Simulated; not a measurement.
# Ba2Ho2Cu2Se6, PBE: a self-consistent calculation at fixed positions

Program: an electronic-structure code (development build), plane waves with its own PAW datasets. The cell is a known structure type with other elements put in, then strained and with its atoms displaced. It was generated, and needn't be a real material.

## Input

Lengths are in Å, energies in eV and positions fractional. Keys for the starting density, mixing and convergence are left out.

```yaml
crystal:
  lattice:
    - [4.277879, 0.01888, -0.034111]
    - [2.107591, -6.97837, 0.021675]
    - [0.086985, 0.059484, -10.90241]
  atoms:
    - { symbol: Ba, position: [0.755589, 0.495528, 0.753127] }
    - { symbol: Ba, position: [0.25448, 0.495758, 0.24707] }
    - { symbol: Ho, position: [0.999078, 0.997255, 0.006123] }
    - { symbol: Ho, position: [0.026994, 0.006115, 0.501656] }
    - { symbol: Cu, position: [0.475792, 0.080276, 0.750932] }
    - { symbol: Cu, position: [0.551155, 0.936029, 0.252319] }
    - { symbol: Se, position: [0.36263, 0.265825, 0.929274] }
    - { symbol: Se, position: [0.631025, 0.74096, 0.442337] }
    - { symbol: Se, position: [0.614014, 0.736531, 0.055998] }
    - { symbol: Se, position: [0.361538, 0.281893, 0.569663] }
    - { symbol: Se, position: [0.053382, 0.862815, 0.742696] }
    - { symbol: Se, position: [0.933098, 0.153449, 0.249794] }
kpoints:
  mp_grid: { grid: [5, 3, 2], shift: [0.5, 0.5, 0.5] }
magnetization:
  spin_polarized: false
scf:
  occupations: { method: fermi_dirac }
  lower_state_search: "off"
hamiltonian:
  pseudopotentials: { kind: paw }
  xc: pbe
basis:
  ecutwfc: 420
```

## Result

- Free energy: -80615.7650 eV per cell, -6717.9804 eV per atom (its zero depends on the PAW datasets)
- Energy extrapolated to zero smearing: -80615.0208 eV per cell
- Valence electrons: 196
- k-points at the start of the run: 15
- Spin: not polarised

Electrons near each atom are the smooth valence density's integral over a sphere (radii in Å: Ba 1.40, Ho 1.40, Cu 1.40, Se 1.40). The spheres may overlap, only waves up to 11 Å⁻¹ are summed, and the values aren't ionic charges.

| Atom | Electrons |
|---|---|
| Ba 1 | 7.36 |
| Ba 2 | 7.33 |
| Ho 3 | 18.85 |
| Ho 4 | 18.86 |
| Cu 5 | 18.55 |
| Cu 6 | 18.41 |
| Se 7 | 15.11 |
| Se 8 | 15.05 |
| Se 9 | 15.08 |
| Se 10 | 15.08 |
| Se 11 | 15.07 |
| Se 12 | 15.11 |

Long-wave Fourier components of the smooth valence density, as its integral over the cell times exp(-iG·r), in electrons:

| h k l | d, Å | Re | Im |
|---|---|---|---|
| 0 0 1 | 10.901 | -0.52 | 1.84 |
| 0 1 0 | 6.987 | 65.9 | -3.11 |
| 0 1 -1 | 5.912 | -14.8 | 1.49 |
| 0 1 1 | 5.854 | 14.9 | -1.08 |
| 0 0 2 | 5.450 | -1.46 | -2.01 |
| 0 1 -2 | 4.321 | -6.36 | 6.27 |
| 0 1 2 | 4.275 | -4.79 | 5.06 |
| 1 0 0 | 4.100 | -10.9 | -0.66 |
| 1 1 0 | 4.080 | -11.1 | 0.87 |
| 1 0 1 | 3.861 | 20.1 | 1.06 |
| 1 1 1 | 3.836 | -24.1 | 0.70 |
| 1 0 -1 | 3.815 | -22.3 | 3.06 |
| 1 1 -1 | 3.806 | 24.8 | 2.37 |
| 0 0 3 | 3.634 | 1.52 | 1.07 |

This state isn't known to be the ground state.
